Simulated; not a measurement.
# Hg2Rb4Se4, PBE: a self-consistent calculation at fixed positions

Program: an electronic-structure code (development build), plane waves with its own PAW datasets. The cell is a known structure type with other elements put in, then strained and with its atoms displaced. It was generated, and needn't be a real material.

## Input

Lengths are in Å, energies in eV and positions fractional. Keys for the starting density, mixing and convergence are left out.

```yaml
crystal:
  lattice:
    - [8.011877, 0.003202, -0.095297]
    - [0.004041, 10.471126, -0.157304]
    - [-0.054853, -0.07174, 4.656946]
  atoms:
    - { symbol: Hg, position: [0.509679, 0.518828, 0.005118] }
    - { symbol: Hg, position: [0.010682, 0.995294, 0.987475] }
    - { symbol: Rb, position: [0.389166, 0.833121, 0.496698] }
    - { symbol: Rb, position: [0.623754, 0.156294, 0.49986] }
    - { symbol: Rb, position: [0.895776, 0.661202, 0.472159] }
    - { symbol: Rb, position: [0.115808, 0.320318, 0.532139] }
    - { symbol: Se, position: [0.219311, 0.596295, 0.028336] }
    - { symbol: Se, position: [0.776298, 0.408512, 0.013361] }
    - { symbol: Se, position: [0.748645, 0.91189, 0.008063] }
    - { symbol: Se, position: [0.298952, 0.08429, 0.98274] }
kpoints:
  mp_grid: { grid: [3, 2, 4], shift: [0.5, 0.5, 0.0] }
magnetization:
  spin_polarized: false
scf:
  occupations: { method: fermi_dirac }
  lower_state_search: "off"
hamiltonian:
  pseudopotentials: { kind: paw }
  xc: pbe
basis:
  ecutwfc: 420
```

## Result

- Free energy: -62580.8794 eV per cell, -6258.0879 eV per atom (its zero depends on the PAW datasets)
- Energy extrapolated to zero smearing: -62580.8793 eV per cell
- Valence electrons: 140
- k-points at the start of the run: 12
- Spin: not polarised

Electrons near each atom are the smooth valence density's integral over a sphere (radii in Å: Hg 1.40, Rb 1.40, Se 1.40). The spheres may overlap, only waves up to 11 Å⁻¹ are summed, and the values aren't ionic charges.

| Atom | Electrons |
|---|---|
| Hg 1 | 18.65 |
| Hg 2 | 18.75 |
| Rb 3 | 7.45 |
| Rb 4 | 7.45 |
| Rb 5 | 7.45 |
| Rb 6 | 7.45 |
| Se 7 | 14.99 |
| Se 8 | 15.01 |
| Se 9 | 15.15 |
| Se 10 | 14.99 |

Long-wave Fourier components of the smooth valence density, as its integral over the cell times exp(-iG·r), in electrons:

| h k l | d, Å | Re | Im |
|---|---|---|---|
| 0 1 0 | 10.467 | 1.72 | 3.36 |
| 1 0 0 | 8.010 | 1.13 | 0.67 |
| 1 1 0 | 6.362 | 17.3 | -1.54 |
| 1 -1 0 | 6.361 | 14.6 | -2.36 |
| 0 2 0 | 5.234 | 44.2 | -4.20 |
| 0 0 1 | 4.654 | 61.5 | -1.97 |
| 1 2 0 | 4.382 | -34.3 | 8.43 |
| 1 -2 0 | 4.381 | 32.7 | -5.17 |
| 0 1 -1 | 4.302 | -3.64 | -2.29 |
| 0 1 1 | 4.206 | 4.01 | 8.05 |
| 1 0 -1 | 4.066 | -1.88 | -0.12 |
| 2 0 0 | 4.005 | -14.7 | 2.49 |
| 1 0 1 | 3.984 | 2.47 | 1.51 |
| 1 1 -1 | 3.825 | 27.9 | 0.57 |

This state isn't known to be the ground state.
